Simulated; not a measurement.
# O4Tl2Br5, PBE: a self-consistent calculation at fixed positions

Program: an electronic-structure code (development build), plane waves with its own PAW datasets. The cell is a known structure type with other elements put in, at an estimated volume, with no exact symmetry. It was generated, and needn't be a real material.

## Input

Lengths are in Å, energies in eV and positions fractional. Keys for the starting density, mixing and convergence are left out.

```yaml
crystal:
  lattice:
    - [6.278428, 0.0, 0.0]
    - [-0.569925, 6.514238, 0.0]
    - [-1.517805, 2.73582, 7.864893]
  atoms:
    - { symbol: O, position: [0.126, 0.462, 0.532] }
    - { symbol: Tl, position: [0.3456, 0.5362, 0.4391] }
    - { symbol: Br, position: [0.5956, 0.7019, 0.5981] }
    - { symbol: Br, position: [0.9508, 0.0316, 0.2733] }
    - { symbol: Br, position: [0.1546, 0.8725, 0.803] }
    - { symbol: O, position: [0.51, 0.291, 0.439] }
    - { symbol: Br, position: [0.7808, 0.6601, 0.0717] }
    - { symbol: O, position: [0.856, 0.213, 0.848] }
    - { symbol: O, position: [0.311, 0.741, 0.209] }
    - { symbol: Tl, position: [0.0, 0.0, 0.0] }
    - { symbol: Br, position: [0.3276, 0.2342, 0.0077] }
kpoints:
  mp_grid: { grid: [3, 3, 3], shift: [0.0, 0.5, 0.5] }
magnetization:
  spin_polarized: false
scf:
  occupations: { method: fermi_dirac, width: 0.0686 }
  lower_state_search: "off"
hamiltonian:
  pseudopotentials: { kind: paw }
  xc: pbe
basis:
  ecutwfc: 420
```

## Result

- Free energy: -39050.2386 eV per cell, -3550.0217 eV per atom (its zero depends on the PAW datasets)
- Energy extrapolated to zero smearing: -39050.0155 eV per cell
- Valence electrons: 85
- k-points at the start of the run: 14
- Spin: not polarised

Electrons near each atom are the smooth valence density's integral over a sphere (radii in Å: O 0.95, Tl 1.40, Br 1.40). The spheres may overlap, only waves up to 11 Å⁻¹ are summed, and the values aren't ionic charges.

| Atom | Electrons |
|---|---|
| O 1 | 5.68 |
| Tl 2 | 12.59 |
| Br 3 | 6.07 |
| Br 4 | 5.98 |
| Br 5 | 5.96 |
| O 6 | 5.35 |
| Br 7 | 5.97 |
| O 8 | 5.60 |
| O 9 | 5.43 |
| Tl 10 | 12.18 |
| Br 11 | 5.94 |

Long-wave Fourier components of the smooth valence density, as its integral over the cell times exp(-iG·r), in electrons:

| h k l | d, Å | Re | Im |
|---|---|---|---|
| 0 0 1 | 7.865 | 2.36 | -5.83 |
| 1 0 0 | 6.174 | 6.77 | -12.4 |
| 0 1 0 | 6.153 | -0.32 | 3.16 |
| 0 1 1 | 5.872 | 30.0 | 1.47 |
| 1 0 -1 | 5.284 | 25.1 | 3.50 |
| 1 -1 -1 | 4.606 | 5.35 | -9.68 |
| 1 0 1 | 4.518 | 14.0 | 12.8 |
| 1 -1 0 | 4.422 | 16.5 | 9.13 |
| 1 1 0 | 4.297 | 21.7 | 5.33 |
| 0 1 -1 | 4.220 | 20.1 | -3.57 |
| 1 1 1 | 3.974 | 10.2 | -14.5 |
| 0 1 2 | 3.955 | 2.58 | -5.69 |
| 0 0 2 | 3.932 | 17.7 | 5.88 |
| 1 -1 -2 | 3.640 | 17.6 | 2.82 |

This state isn't known to be the ground state.
